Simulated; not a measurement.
# Cl8Sn4, PBE: a self-consistent calculation at fixed positions

Program: an electronic-structure code (development build), plane waves with its own PAW datasets. The cell is strained, with displaced atoms. It was generated, and needn't be a real material.

## Input

Lengths are in Å, energies in eV and positions fractional. Keys for the starting density, mixing and convergence are left out.

```yaml
crystal:
  lattice:
    - [7.969329, -0.016001, -0.045124]
    - [-0.018904, 9.50487, -0.034958]
    - [-0.025651, -0.01682, 4.454495]
  atoms:
    - { symbol: Cl, position: [0.012112, 0.844495, 0.257627] }
    - { symbol: Cl, position: [0.987625, 0.165558, 0.760213] }
    - { symbol: Cl, position: [0.526609, 0.657283, 0.250644] }
    - { symbol: Cl, position: [0.474563, 0.351243, 0.738992] }
    - { symbol: Cl, position: [0.651823, 0.082019, 0.246519] }
    - { symbol: Cl, position: [0.341815, 0.918118, 0.750155] }
    - { symbol: Cl, position: [0.145866, 0.422456, 0.24866] }
    - { symbol: Cl, position: [0.850175, 0.573458, 0.736034] }
    - { symbol: Sn, position: [0.231358, 0.071681, 0.240628] }
    - { symbol: Sn, position: [0.764081, 0.918675, 0.76352] }
    - { symbol: Sn, position: [0.734248, 0.41086, 0.23372] }
    - { symbol: Sn, position: [0.2648, 0.560576, 0.736823] }
kpoints:
  mp_grid: { grid: [3, 2, 4], shift: [0.5, 0.0, 0.5] }
magnetization:
  spin_polarized: false
scf:
  occupations: { method: fermi_dirac, width: 0.123 }
  lower_state_search: "off"
hamiltonian:
  pseudopotentials: { kind: paw }
  xc: pbe
basis:
  ecutwfc: 420
```

## Result

- Free energy: -32744.5886 eV per cell, -2728.7157 eV per atom (its zero depends on the PAW datasets)
- Energy extrapolated to zero smearing: -32744.5886 eV per cell
- Valence electrons: 112
- k-points at the start of the run: 12
- Spin: not polarised

Electrons near each atom are the smooth valence density's integral over a sphere (radii in Å: Cl 1.28, Sn 1.40). The spheres may overlap, only waves up to 11 Å⁻¹ are summed, and the values aren't ionic charges.

| Atom | Electrons |
|---|---|
| Cl 1 | 6.16 |
| Cl 2 | 6.15 |
| Cl 3 | 6.15 |
| Cl 4 | 6.19 |
| Cl 5 | 6.17 |
| Cl 6 | 6.17 |
| Cl 7 | 6.19 |
| Cl 8 | 6.16 |
| Sn 9 | 11.86 |
| Sn 10 | 11.82 |
| Sn 11 | 11.83 |
| Sn 12 | 11.91 |

Long-wave Fourier components of the smooth valence density, as the integral over the cell of the density times exp(-iG·r), in electrons:

| h k l | d, Å | Re | Im |
|---|---|---|---|
| 0 1 0 | 9.505 | -0.82 | -1.51 |
| 1 0 0 | 7.969 | 0.77 | 0.01 |
| 1 -1 0 | 6.119 | 5.61 | 0.72 |
| 1 1 0 | 6.094 | 4.49 | 0.04 |
| 0 2 0 | 4.752 | 28.0 | 3.47 |
| 0 0 1 | 4.454 | 1.11 | -0.03 |
| 1 -2 0 | 4.089 | 16.3 | -3.79 |
| 1 2 0 | 4.074 | -16.7 | -3.79 |
| 0 1 -1 | 4.045 | 12.9 | 0.48 |
| 0 1 1 | 4.022 | -9.28 | -2.76 |
| 2 0 0 | 3.984 | -26.0 | -0.91 |
| 1 0 -1 | 3.907 | -0.84 | 1.97 |
| 1 0 1 | 3.869 | 1.32 | 1.68 |
| 2 -1 0 | 3.680 | 7.10 | -1.37 |

This state isn't known to be the ground state.
